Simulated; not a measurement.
# Os2S6Ta2, r2SCAN: a self-consistent calculation at fixed positions

Program: an electronic-structure code (development build), plane waves with its own PAW datasets. The cell is a known structure type with other elements put in, then strained and with its atoms displaced. It was generated, and needn't be a real material.

## Input

Lengths are in Å, energies in eV and positions fractional. Keys for the starting density, mixing and convergence are left out.

```yaml
crystal:
  lattice:
    - [3.317557, 0.001646, 0.004798]
    - [1.655349, -6.899712, 0.002052]
    - [-0.011015, -0.000383, -7.61905]
  atoms:
    - { symbol: Os, position: [0.982054, 0.013117, 0.752723] }
    - { symbol: Os, position: [0.981011, 0.000468, 0.21419] }
    - { symbol: S, position: [0.900301, 0.222527, 0.002412] }
    - { symbol: S, position: [0.103325, 0.812356, 0.52852] }
    - { symbol: S, position: [0.671486, 0.675596, 0.837464] }
    - { symbol: S, position: [0.296187, 0.376266, 0.335901] }
    - { symbol: Ta, position: [0.260992, 0.484215, 0.02595] }
    - { symbol: Ta, position: [0.71267, 0.541765, 0.508113] }
    - { symbol: S, position: [0.64835, 0.636393, 0.189597] }
    - { symbol: S, position: [0.33653, 0.348955, 0.71162] }
kpoints:
  mp_grid: { grid: [6, 3, 3], shift: [0.5, 0.5, 0.0] }
magnetization:
  spin_polarized: false
scf:
  occupations: { method: fermi_dirac, width: 0.0241 }
  lower_state_search: "off"
hamiltonian:
  pseudopotentials: { kind: paw }
  xc: r2scan
basis:
  ecutwfc: 500
```

## Result

- Free energy: -48117.0314 eV per cell, -4811.7031 eV per atom (its zero depends on the PAW datasets)
- Energy extrapolated to zero smearing: -48117.0201 eV per cell
- Valence electrons: 94
- k-points at the start of the run: 27
- Spin: not polarised

Electrons near each atom are the smooth valence density's integral over a sphere (radii in Å: Os 1.40, S 1.32, Ta 1.40). The spheres may overlap, only waves up to 11 Å⁻¹ are summed, and the values aren't ionic charges.

| Atom | Electrons |
|---|---|
| Os 1 | 14.67 |
| Os 2 | 14.50 |
| S 3 | 5.84 |
| S 4 | 5.71 |
| S 5 | 5.43 |
| S 6 | 5.64 |
| Ta 7 | 11.64 |
| Ta 8 | 11.37 |
| S 9 | 5.76 |
| S 10 | 5.42 |

Long-wave Fourier components of the smooth valence density, as its integral over the cell times exp(-iG·r), in electrons:

| h k l | d, Å | Re | Im |
|---|---|---|---|
| 0 0 1 | 7.619 | 4.17 | 0.11 |
| 0 1 0 | 6.901 | -2.86 | 0.94 |
| 0 1 1 | 5.115 | 2.58 | -3.36 |
| 0 1 -1 | 5.114 | 1.69 | -9.12 |
| 0 0 2 | 3.809 | -7.07 | -7.09 |
| 0 2 0 | 3.450 | 25.9 | -2.44 |
| 0 1 2 | 3.335 | -25.7 | -0.37 |
| 0 1 -2 | 3.335 | -27.4 | 4.40 |
| 1 0 0 | 3.226 | 16.3 | 1.57 |
| 1 1 0 | 3.225 | 18.7 | 0.92 |
| 0 2 1 | 3.143 | 2.19 | -5.39 |
| 0 2 -1 | 3.143 | 0.89 | 0.56 |
| 1 0 -1 | 2.974 | 3.84 | -6.00 |
| 1 1 -1 | 2.973 | 0.74 | 6.23 |

This state isn't known to be the ground state.
